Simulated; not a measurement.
# PHf, PBE with spin-orbit coupling: a self-consistent calculation at fixed positions

Program: an electronic-structure code (development build), plane waves with its own PAW datasets. The cell is a known structure type with other elements put in, then strained and with its atoms displaced. It was generated, and needn't be a real material.

## Input

Lengths are in Å, energies in eV and positions fractional. Keys for the starting density, mixing and convergence are left out.

```yaml
crystal:
  lattice:
    - [-0.02262, 2.765772, 2.756104]
    - [2.770595, -0.0513, 2.784784]
    - [2.737162, 2.761019, -0.017867]
  atoms:
    - { symbol: P, position: [0.458312, 0.575279, 0.506118] }
    - { symbol: Hf, position: [0.986303, 0.040074, 0.037268] }
kpoints:
  mp_grid: { grid: [6, 6, 6], shift: [0.0, 0.0, 0.0] }
magnetization:
  noncollinear: true
  spin_orbit: true
scf:
  occupations: { method: fermi_dirac }
hamiltonian:
  pseudopotentials: { kind: paw_fr }
  xc: pbe
basis:
  ecutwfc: 420
```

## Result

- Free energy: -16497.6403 eV per cell, -8248.8201 eV per atom (its zero depends on the PAW datasets)
- Energy extrapolated to zero smearing: -16497.6171 eV per cell
- Valence electrons: 31
- k-points at the start of the run: 112
- Spin: spinor wavefunctions, with every site's spin moment under 0.01 μB

Electrons near each atom are the smooth valence density's integral over a sphere (radii in Å: P 1.39, Hf 1.40). The spheres may overlap, only waves up to 11 Å⁻¹ are summed, and the values aren't ionic charges.

| Atom | Electrons |
|---|---|
| P 1 | 4.65 |
| Hf 2 | 23.77 |

Long-wave Fourier components of the smooth valence density, as the integral over the cell of the density times exp(-iG·r), in electrons:

| h k l | d, Å | Re | Im |
|---|---|---|---|
| 0 1 0 | 3.251 | 15.7 | -3.52 |
| 1 0 0 | 3.207 | 16.0 | 0.98 |
| 0 0 1 | 3.199 | 15.4 | -4.13 |
| 1 1 1 | 3.172 | 14.5 | -6.50 |
| 1 0 1 | 2.788 | 17.7 | -2.11 |
| 1 1 0 | 2.779 | 17.6 | -3.01 |
| 0 1 1 | 2.765 | 15.7 | -8.34 |
| 0 1 -1 | 1.985 | 12.3 | -0.35 |
| 1 -1 0 | 1.983 | 11.5 | 4.19 |
| 1 2 1 | 1.964 | 9.64 | -7.38 |
| 1 0 -1 | 1.956 | 11.5 | 3.80 |
| 2 1 1 | 1.952 | 11.5 | -3.62 |
| 1 1 2 | 1.944 | 9.68 | -7.00 |
| 1 -1 1 | 1.697 | 9.78 | 1.10 |

This state isn't known to be the ground state.
